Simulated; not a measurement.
# Zn2DySi2, r2SCAN: a self-consistent calculation at fixed positions

Program: an electronic-structure code (development build), plane waves with its own PAW datasets. The cell is a slab in vacuum. It was generated, and needn't be a real material.

## Input

Lengths are in Å, energies in eV and positions fractional. Keys for the starting density, mixing and convergence are left out.

```yaml
crystal:
  lattice:
    - [8.06754, 0.0, 0.0]
    - [-1.007009, -3.688417, 0.0]
    - [0.0, 0.0, 11.150402]
  atoms:
    - { symbol: Zn, position: [0.776489, 0.929621, 0.170562] }
    - { symbol: Zn, position: [0.585159, 0.295381, 0.056898] }
    - { symbol: Dy, position: [0.180396, 0.120024, 0.113334] }
    - { symbol: Si, position: [0.47351, 0.756749, 0.143999] }
    - { symbol: Si, position: [0.885112, 0.448921, 0.088442] }
kpoints:
  mp_grid: { grid: [3, 5, 1], shift: [0.5, 0.5, 0.0] }
magnetization:
  spin_polarized: false
scf:
  occupations: { method: fermi_dirac }
  lower_state_search: standard
hamiltonian:
  pseudopotentials: { kind: paw }
  xc: r2scan
basis:
  ecutwfc: 500
```

## Result

- Free energy: -18540.6152 eV per cell, -3708.1230 eV per atom (its zero depends on the PAW datasets)
- Energy extrapolated to zero smearing: -18540.4461 eV per cell
- Valence electrons: 52
- k-points at the start of the run: 8
- Spin: not polarised

Electrons near each atom are the smooth valence density's integral over a sphere (radii in Å: Zn 1.40, Dy 1.40, Si 1.40). The spheres may overlap, only waves up to 11 Å⁻¹ are summed, and the values aren't ionic charges.

| Atom | Electrons |
|---|---|
| Zn 1 | 11.60 |
| Zn 2 | 11.55 |
| Dy 3 | 17.75 |
| Si 4 | 3.39 |
| Si 5 | 3.47 |

Long-wave Fourier components of the smooth valence density, as its integral over the cell times exp(-iG·r), in electrons:

| h k l | d, Å | Re | Im |
|---|---|---|---|
| 0 0 1 | 11.150 | 36.3 | -31.6 |
| 1 0 0 | 7.783 | -0.93 | 2.09 |
| 1 0 1 | 6.382 | -0.51 | -2.15 |
| 1 0 -1 | 6.382 | -3.90 | 1.74 |
| 0 0 2 | 5.575 | 5.35 | -38.1 |
| 1 0 2 | 4.532 | -6.68 | -4.55 |
| 1 0 -2 | 4.532 | -3.59 | -1.10 |
| 2 0 0 | 3.891 | -11.6 | -13.7 |
| 1 -1 0 | 3.736 | 14.1 | -5.52 |
| 0 0 3 | 3.717 | -14.5 | -22.5 |
| 0 1 0 | 3.688 | 14.4 | -13.4 |
| 2 0 1 | 3.674 | -11.6 | -1.90 |
| 2 0 -1 | 3.674 | 0.23 | -23.2 |
| 1 -1 1 | 3.542 | 9.65 | -19.2 |

This state isn't known to be the ground state.
